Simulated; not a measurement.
# Pb3Ag6, PBEsol: a self-consistent calculation at fixed positions

Program: an electronic-structure code (development build), plane waves with its own PAW datasets. The cell is a known structure type with other elements put in, at an estimated volume. It was generated, and needn't be a real material.

## Input

Lengths are in Å, energies in eV and positions fractional. Keys for the starting density, mixing and convergence are left out.

```yaml
crystal:
  lattice:
    - [3.809474, 0.0, 0.0]
    - [-1.904737, 3.299103, 0.0]
    - [0.0, 0.0, 17.502514]
  atoms:
    - { symbol: Pb, position: [0.0, 0.0, 0.0] }
    - { symbol: Pb, position: [0.0, 0.0, 0.33333] }
    - { symbol: Pb, position: [0.66667, 0.33333, 0.66667] }
    - { symbol: Ag, position: [0.0, 0.0, 0.579] }
    - { symbol: Ag, position: [0.33333, 0.66667, 0.088] }
    - { symbol: Ag, position: [0.66667, 0.33333, 0.912] }
    - { symbol: Ag, position: [0.33333, 0.66667, 0.755] }
    - { symbol: Ag, position: [0.66667, 0.33333, 0.245] }
    - { symbol: Ag, position: [0.33333, 0.66667, 0.421] }
kpoints:
  mp_grid: { grid: [6, 6, 1], shift: [0.0, 0.0, 0.5] }
magnetization:
  spin_polarized: false
scf:
  occupations: { method: fermi_dirac }
  lower_state_search: "off"
hamiltonian:
  pseudopotentials: { kind: paw }
  xc: pbesol
basis:
  ecutwfc: 420
```

## Result

- Free energy: -80391.9990 eV per cell, -8932.4443 eV per atom (its zero depends on the PAW datasets)
- Energy extrapolated to zero smearing: -80391.8952 eV per cell
- Valence electrons: 156
- k-points at the start of the run: 7
- Spin: not polarised

Electrons near each atom are the smooth valence density's integral over a sphere (radii in Å: Pb 1.40, Ag 1.40). The spheres may overlap, only waves up to 11 Å⁻¹ are summed, and the values aren't ionic charges.

| Atom | Electrons |
|---|---|
| Pb 1 | 12.27 |
| Pb 2 | 12.27 |
| Pb 3 | 12.27 |
| Ag 4 | 18.08 |
| Ag 5 | 18.07 |
| Ag 6 | 18.08 |
| Ag 7 | 18.07 |
| Ag 8 | 18.07 |
| Ag 9 | 18.08 |

Long-wave Fourier components of the smooth valence density, as its integral over the cell times exp(-iG·r), in electrons:

| h k l | d, Å | Re | Im |
|---|---|---|---|
| 0 0 1 | 17.503 | 0.12 | 0.00 |
| 0 0 2 | 8.751 | -0.12 | 0.00 |
| 0 0 3 | 5.834 | 25.8 | 0.00 |
| 0 0 4 | 4.376 | -0.27 | 0.00 |
| 0 0 5 | 3.501 | 0.46 | -0.02 |
| 0 1 0 | 3.299 | -7.82 | 4.52 |
| 1 0 0 | 3.299 | -7.82 | -4.52 |
| 1 -1 0 | 3.299 | -7.82 | 4.52 |
| 0 1 1 | 3.242 | -10.9 | -7.58 |
| 0 1 -1 | 3.242 | -12.1 | -5.63 |
| 1 0 1 | 3.242 | -12.1 | 5.63 |
| 1 0 -1 | 3.242 | -10.9 | 7.58 |
| 1 -1 1 | 3.242 | -10.9 | -7.58 |
| 1 -1 -1 | 3.242 | -12.1 | -5.63 |

This state isn't known to be the ground state.
